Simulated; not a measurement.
# LiBO4SiGa, PBE: a self-consistent calculation at fixed positions

Program: an electronic-structure code (development build), plane waves with its own PAW datasets. The cell is a crystal's, with a point defect. It was generated, and needn't be a real material.

## Input

Lengths are in Å, energies in eV and positions fractional. Keys for the starting density, mixing and convergence are left out.

```yaml
crystal:
  lattice:
    - [-0.016101, 4.849572, -0.018293]
    - [4.895862, -0.016101, -0.006693]
    - [2.445061, 2.430893, -3.795763]
  atoms:
    - { symbol: Li, position: [0.509568, 0.468441, 0.011855] }
    - { symbol: B, position: [0.729602, 0.27552, 0.50432] }
    - { symbol: O, position: [0.317702, 0.413273, 0.6787] }
    - { symbol: O, position: [0.585922, 0.990953, 0.286142] }
    - { symbol: O, position: [0.984914, 0.839539, 0.771972] }
    - { symbol: O, position: [0.083684, 0.716757, 0.268641] }
    - { symbol: Si, position: [0.999261, 0.002539, 0.99116] }
    - { symbol: Ga, position: [0.038291, 0.530215, 0.027685] }
kpoints:
  mp_grid: { grid: [5, 5, 5], shift: [0.0, 0.5, 0.5] }
magnetization:
  spin_polarized: false
scf:
  occupations: { method: fermi_dirac, width: 0.0216 }
  lower_state_search: "off"
hamiltonian:
  pseudopotentials: { kind: paw }
  xc: pbe
total_charge: 1
basis:
  ecutwfc: 420
```

## Result

- Free energy: -7049.2180 eV per cell, -881.1522 eV per atom (its zero depends on the PAW datasets)
- Energy extrapolated to zero smearing: -7049.2180 eV per cell
- Valence electrons: 46
- k-points at the start of the run: 63
- Spin: not polarised

Electrons near each atom are the smooth valence density's integral over a sphere (radii in Å: Li 1.40, B 1.15, O 0.95, Si 1.40, Ga 1.40). The spheres may overlap, only waves up to 11 Å⁻¹ are summed, and the values aren't ionic charges.

| Atom | Electrons |
|---|---|
| Li 1 | 2.62 |
| B 2 | 2.24 |
| O 3 | 5.54 |
| O 4 | 5.49 |
| O 5 | 5.93 |
| O 6 | 5.68 |
| Si 7 | 5.53 |
| Ga 8 | 13.99 |

Long-wave Fourier components of the smooth valence density, as its integral over the cell times exp(-iG·r), in electrons:

| h k l | d, Å | Re | Im |
|---|---|---|---|
| 0 1 1 | 4.116 | -5.08 | 1.06 |
| 0 1 0 | 4.105 | -8.14 | 6.91 |
| 1 0 1 | 4.097 | 15.1 | -0.57 |
| 1 0 0 | 4.069 | 12.6 | -4.63 |
| 0 0 1 | 3.783 | 8.63 | -2.48 |
| 1 -1 0 | 3.457 | -8.20 | -2.40 |
| 1 1 1 | 3.434 | -6.63 | 7.56 |
| 1 -1 1 | 2.556 | -4.72 | 11.3 |
| 1 1 2 | 2.552 | -1.97 | -5.62 |
| 1 -1 -1 | 2.548 | -5.65 | -14.2 |
| 1 1 0 | 2.534 | -5.41 | 16.5 |
| 0 2 1 | 2.448 | 0.44 | -4.98 |
| 2 0 1 | 2.425 | 0.53 | -7.13 |
| 0 1 2 | 2.245 | -13.0 | 2.27 |

This state isn't known to be the ground state.
